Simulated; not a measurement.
# MnRh2SnK2Nd2S4, a composed functional: a self-consistent calculation at fixed positions

Program: an electronic-structure code (development build), plane waves with its own PAW datasets. The cell is a stack of two films. It was generated, and needn't be a real material.

## Input

Lengths are in Å, energies in eV and positions fractional. Keys for the starting density, mixing and convergence are left out.

```yaml
crystal:
  lattice:
    - [4.392719, 0.033428, 0.023149]
    - [-2.225308, -3.765979, 0.027902]
    - [0.098653, -0.194257, 18.659878]
  atoms:
    - { symbol: Mn, position: [0.084837, 0.597461, 0.068508] }
    - { symbol: Rh, position: [0.359017, 0.175542, 0.144487] }
    - { symbol: Rh, position: [0.711063, 0.851274, 0.030055] }
    - { symbol: Sn, position: [0.707637, 0.874394, 0.189452] }
    - { symbol: K, position: [0.111294, 0.534148, 0.557299] }
    - { symbol: K, position: [0.400785, 0.248327, 0.935746] }
    - { symbol: Nd, position: [0.462992, 0.235216, 0.371098] }
    - { symbol: Nd, position: [0.695416, 0.882297, 0.755459] }
    - { symbol: S, position: [0.837165, 0.897223, 0.44944] }
    - { symbol: S, position: [0.057866, 0.505334, 0.832088] }
    - { symbol: S, position: [0.097755, 0.552495, 0.28709] }
    - { symbol: S, position: [0.382672, 0.21274, 0.674511] }
kpoints:
  mp_grid: { grid: [5, 5, 1], shift: [0.0, 0.5, 0.0] }
magnetization:
  spin_polarized: false
scf:
  occupations: { method: gaussian, width: 0.0186 }
hamiltonian:
  pseudopotentials: { kind: paw }
  xc: { exchange: r2scan, correlation: pbe }
basis:
  ecutwfc: 500
```

## Result

- Free energy: -44172.4109 eV per cell, -3681.0342 eV per atom (its zero depends on the PAW datasets)
- Energy extrapolated to zero smearing: -44172.4097 eV per cell
- Valence electrons: 133
- k-points at the start of the run: 13
- Spin: not polarised

Electrons near each atom are the smooth valence density's integral over a sphere (radii in Å: Mn 1.40, Rh 1.40, Sn 1.40, K 1.40, Nd 1.40, S 1.32). The spheres may overlap, only waves up to 11 Å⁻¹ are summed, and the values aren't ionic charges.

| Atom | Electrons |
|---|---|
| Mn 1 | 14.20 |
| Rh 2 | 16.22 |
| Rh 3 | 16.12 |
| Sn 4 | 12.18 |
| K 5 | 7.84 |
| K 6 | 7.92 |
| Nd 7 | 11.40 |
| Nd 8 | 11.39 |
| S 9 | 5.38 |
| S 10 | 5.39 |
| S 11 | 5.31 |
| S 12 | 5.34 |

Long-wave Fourier components of the smooth valence density, as its integral over the cell times exp(-iG·r), in electrons:

| h k l | d, Å | Re | Im |
|---|---|---|---|
| 0 0 1 | 18.656 | 29.6 | -22.2 |
| 0 0 2 | 9.328 | 3.11 | -21.4 |
| 0 0 3 | 6.219 | -1.47 | -28.4 |
| 0 0 4 | 4.664 | -2.67 | -5.90 |
| 1 -1 0 | 3.816 | 7.03 | 3.19 |
| 1 0 0 | 3.764 | -8.85 | 1.39 |
| 0 1 0 | 3.748 | 7.99 | 4.87 |
| 1 -1 -1 | 3.739 | 13.9 | 6.37 |
| 1 -1 1 | 3.737 | -4.54 | 1.50 |
| 0 0 5 | 3.731 | 9.24 | 10.6 |
| 1 0 1 | 3.704 | -6.00 | 8.66 |
| 0 1 1 | 3.690 | 3.24 | 5.20 |
| 1 0 -1 | 3.676 | 0.57 | -0.81 |
| 0 1 -1 | 3.660 | 8.01 | 14.6 |

This state isn't known to be the ground state.
